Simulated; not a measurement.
# MnCl2, HSE06: a self-consistent calculation at fixed positions

Program: an electronic-structure code (development build), plane waves with its own PAW datasets. The cell is a known structure type with other elements put in, at an estimated volume. It was generated, and needn't be a real material.

## Input

Lengths are in Å, energies in eV and positions fractional. Keys for the starting density, mixing and convergence are left out.

```yaml
crystal:
  lattice:
    - [3.6641422, 0.0, 0.0]
    - [-1.8320711, 3.17324245, 0.0]
    - [0.0, 0.0, 6.04505682]
  atoms:
    - { symbol: Mn, position: [0.0, 0.0, 0.0], spin: 4.5 }
    - { symbol: Cl, position: [0.33333, 0.66667, 0.25] }
    - { symbol: Cl, position: [0.66667, 0.33333, 0.75] }
kpoints:
  mp_grid: { grid: [3, 3, 2], shift: [0, 0, 0] }
magnetization:
  spin_polarized: true
scf:
  occupations: { method: fermi_dirac }
hamiltonian:
  pseudopotentials: { kind: paw }
  xc: hse06
basis:
  ecutwfc: 420
```

## Result

The hybrid ran on the mesh above. Its free energy and density were then corrected to a 6×6×3 mesh, by adding the change that a PBE run showed between the two meshes.

- Free energy: -6062.9315 eV per cell, -2020.9772 eV per atom (its zero depends on the PAW datasets)
- Valence electrons: 29
- k-points at the start of the run: 6
- Spin: collinear
- Total spin moment of the cell: about 5.0 μB

Electrons near each atom are the smooth valence density's integral over a sphere (radii in Å: Mn 1.40, Cl 1.28). The spheres may overlap, only waves up to 11 Å⁻¹ are summed, and the values aren't ionic charges. The spin moments are the program's own, from other spheres that don't overlap.

| Atom | Electrons | Spin moment, μB |
|---|---|---|
| Mn 1 | 13.73 | 4.55 |
| Cl 2 | 6.24 | 0.08 |
| Cl 3 | 6.24 | 0.08 |

Long-wave Fourier components of the smooth valence density, as the integral over the cell of the density times exp(-iG·r), in electrons:

| h k l | d, Å | Re | Im |
|---|---|---|---|
| 0 0 1 | 6.045 | 13.2 | 0.00 |
| 0 1 0 | 3.173 | 6.80 | 0.00 |
| 1 0 0 | 3.173 | 6.80 | 0.00 |
| 1 -1 0 | 3.173 | 6.80 | 0.00 |
| 0 0 2 | 3.022 | 3.25 | 0.00 |
| 1 0 1 | 2.810 | 4.34 | 0.00 |
| 1 0 -1 | 2.810 | 15.4 | 0.00 |
| 1 -1 1 | 2.810 | 15.4 | 0.00 |
| 1 -1 -1 | 2.810 | 4.34 | 0.00 |
| 0 1 1 | 2.810 | 15.4 | 0.00 |
| 0 1 -1 | 2.810 | 4.34 | 0.00 |
| 0 1 2 | 2.189 | 10.2 | 0.00 |
| 0 1 -2 | 2.189 | 10.0 | 0.00 |
| 1 0 2 | 2.189 | 10.0 | 0.00 |

This state isn't known to be the ground state. The atoms' spin moments are those before the correction to the finer mesh.
